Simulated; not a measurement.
# Ca4C6Li2H2, r2SCAN: a self-consistent calculation at fixed positions

Program: an electronic-structure code (development build), plane waves with its own PAW datasets. The cell is strained, with displaced atoms. It was generated, and needn't be a real material.

## Input

Lengths are in Å, energies in eV and positions fractional. Keys for the starting density, mixing and convergence are left out.

```yaml
crystal:
  lattice:
    - [6.8257, -0.081059, 0.051424]
    - [-0.081059, 6.777398, -0.119552]
    - [0.028274, -0.065733, 3.74311]
  atoms:
    - { symbol: Ca, position: [0.19249, 0.68266, 0.499078] }
    - { symbol: Ca, position: [0.325771, 0.18491, 0.515005] }
    - { symbol: Ca, position: [0.815755, 0.303438, 0.508291] }
    - { symbol: Ca, position: [0.683014, 0.820528, 0.496346] }
    - { symbol: C, position: [0.639116, 0.134267, 0.016459] }
    - { symbol: C, position: [0.83467, 0.633802, 0.007722] }
    - { symbol: C, position: [0.376023, 0.852296, 0.992435] }
    - { symbol: C, position: [0.135276, 0.372678, 0.992241] }
    - { symbol: C, position: [0.01262, 0.483782, 0.966047] }
    - { symbol: C, position: [0.506272, 0.012634, 0.991234] }
    - { symbol: Li, position: [0.985827, 0.994053, 0.973248] }
    - { symbol: Li, position: [0.500479, 0.509852, 0.00224] }
    - { symbol: H, position: [0.99914, 0.010982, 0.534148] }
    - { symbol: H, position: [0.501753, 0.49356, 0.492053] }
kpoints:
  mp_grid: { grid: [3, 3, 5], shift: [0.0, 0.5, 0.0] }
magnetization:
  spin_polarized: false
scf:
  occupations: { method: methfessel_paxton, width: 0.065 }
  lower_state_search: "off"
hamiltonian:
  pseudopotentials: { kind: paw }
  xc: r2scan
basis:
  ecutwfc: 500
```

## Result

- Free energy: -9241.1093 eV per cell, -660.0792 eV per atom (its zero depends on the PAW datasets)
- Energy extrapolated to zero smearing: -9241.1093 eV per cell
- Valence electrons: 72
- k-points at the start of the run: 23
- Spin: not polarised

Electrons near each atom are the smooth valence density's integral over a sphere (radii in Å: Ca 1.40, C 1.06, Li 1.40, H 0.66). The spheres may overlap, only waves up to 11 Å⁻¹ are summed, and the values aren't ionic charges.

| Atom | Electrons |
|---|---|
| Ca 1 | 8.54 |
| Ca 2 | 8.53 |
| Ca 3 | 8.57 |
| Ca 4 | 8.59 |
| C 5 | 4.47 |
| C 6 | 3.70 |
| C 7 | 4.06 |
| C 8 | 4.60 |
| C 9 | 4.74 |
| C 10 | 4.88 |
| Li 11 | 2.85 |
| Li 12 | 2.88 |
| H 13 | 0.69 |
| H 14 | 0.68 |

Long-wave Fourier components of the smooth valence density, as its integral over the cell times exp(-iG·r), in electrons:

| h k l | d, Å | Re | Im |
|---|---|---|---|
| 1 0 0 | 6.824 | -1.69 | 0.89 |
| 0 1 0 | 6.773 | 0.33 | -0.45 |
| 1 -1 0 | 4.864 | -10.7 | 2.33 |
| 1 1 0 | 4.752 | -9.69 | 0.69 |
| 0 0 1 | 3.741 | -6.48 | 1.84 |
| 2 0 0 | 3.412 | -8.28 | 0.34 |
| 0 2 0 | 3.386 | -8.13 | -0.58 |
| 0 1 -1 | 3.324 | -1.65 | 0.09 |
| 1 0 1 | 3.301 | 0.93 | 1.45 |
| 1 0 -1 | 3.261 | -0.77 | -0.56 |
| 0 1 1 | 3.227 | 0.20 | 0.38 |
| 2 -1 0 | 3.076 | -7.28 | 2.19 |
| 1 -2 0 | 3.062 | 7.83 | -1.58 |
| 2 1 0 | 3.019 | 8.86 | -0.33 |

This state isn't known to be the ground state.
